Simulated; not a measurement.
# Mn2As2, PBE +U: a self-consistent calculation at fixed positions

Program: an electronic-structure code (development build), plane waves with its own PAW datasets. The cell is a known structure type with other elements put in, at an estimated volume. It was generated, and needn't be a real material.

## Input

Lengths are in Å, energies in eV and positions fractional. Keys for the starting density, mixing and convergence are left out.

```yaml
crystal:
  lattice:
    - [5.22120409, 2.61060205, 2.61060205]
    - [2.61060205, 5.22120409, 2.61060205]
    - [2.61060205, 2.61060205, 5.22120409]
  atoms:
    - { symbol: Mn, position: [0.0, 0.0, 0.0], spin: 4.0 }
    - { symbol: Mn, position: [0.5, 0.5, 0.5], spin: 4.0 }
    - { symbol: As, position: [0.25, 0.25, 0.25] }
    - { symbol: As, position: [0.75, 0.75, 0.75] }
kpoints:
  mp_grid: { grid: [6, 6, 6], shift: [0.0, 0.0, 0.0] }
magnetization:
  spin_polarized: true
scf:
  occupations: { method: fermi_dirac, width: 0.0205 }
hamiltonian:
  pseudopotentials: { kind: paw }
  xc: pbe
  hubbard:
    projectors: all-electron-ortho-atomic
    sites: [{ species: Mn, l: d, u_eff: 5.19 }]
basis:
  ecutwfc: 420
```

## Result

- Free energy: -17506.6932 eV per cell, -4376.6733 eV per atom (its zero depends on the PAW datasets)
- Energy extrapolated to zero smearing: -17506.6926 eV per cell
- Valence electrons: 60
- k-points at the start of the run: 32
- Spin: collinear
- Total spin moment of the cell: about 8.1 μB

Electrons near each atom are the smooth valence density's integral over a sphere (radii in Å: Mn 1.40, As 1.40). The spheres may overlap, only waves up to 11 Å⁻¹ are summed, and the values aren't ionic charges. The spin moments are the program's own, from other spheres that don't overlap.

| Atom | Electrons | Spin moment, μB |
|---|---|---|
| Mn 1 | 14.11 | 4.24 |
| Mn 2 | 14.11 | 4.24 |
| As 3 | 14.25 | -0.31 |
| As 4 | 14.25 | -0.31 |

Long-wave Fourier components of the smooth valence density, as its integral over the cell times exp(-iG·r), in electrons:

| h k l | d, Å | Re | Im |
|---|---|---|---|
| 2 2 2 | 3.014 | 0.42 | 0.00 |
| 1 0 1 | 3.014 | 0.41 | 0.00 |
| 1 1 0 | 3.014 | 0.41 | 0.00 |
| 0 1 1 | 3.014 | 0.41 | 0.00 |
| 1 1 2 | 2.611 | 37.0 | 0.00 |
| 1 2 1 | 2.611 | 37.0 | 0.00 |
| 2 1 1 | 2.611 | 37.0 | 0.00 |
| 3 2 3 | 1.846 | 26.9 | 0.00 |
| 3 3 2 | 1.846 | 26.9 | 0.00 |
| 2 3 3 | 1.846 | 26.9 | 0.00 |
| 0 1 -1 | 1.846 | 26.9 | 0.00 |
| 1 0 -1 | 1.846 | 26.9 | 0.00 |
| 1 -1 0 | 1.846 | 26.9 | 0.00 |
| 3 4 3 | 1.574 | 0.56 | 0.00 |

This state isn't known to be the ground state.
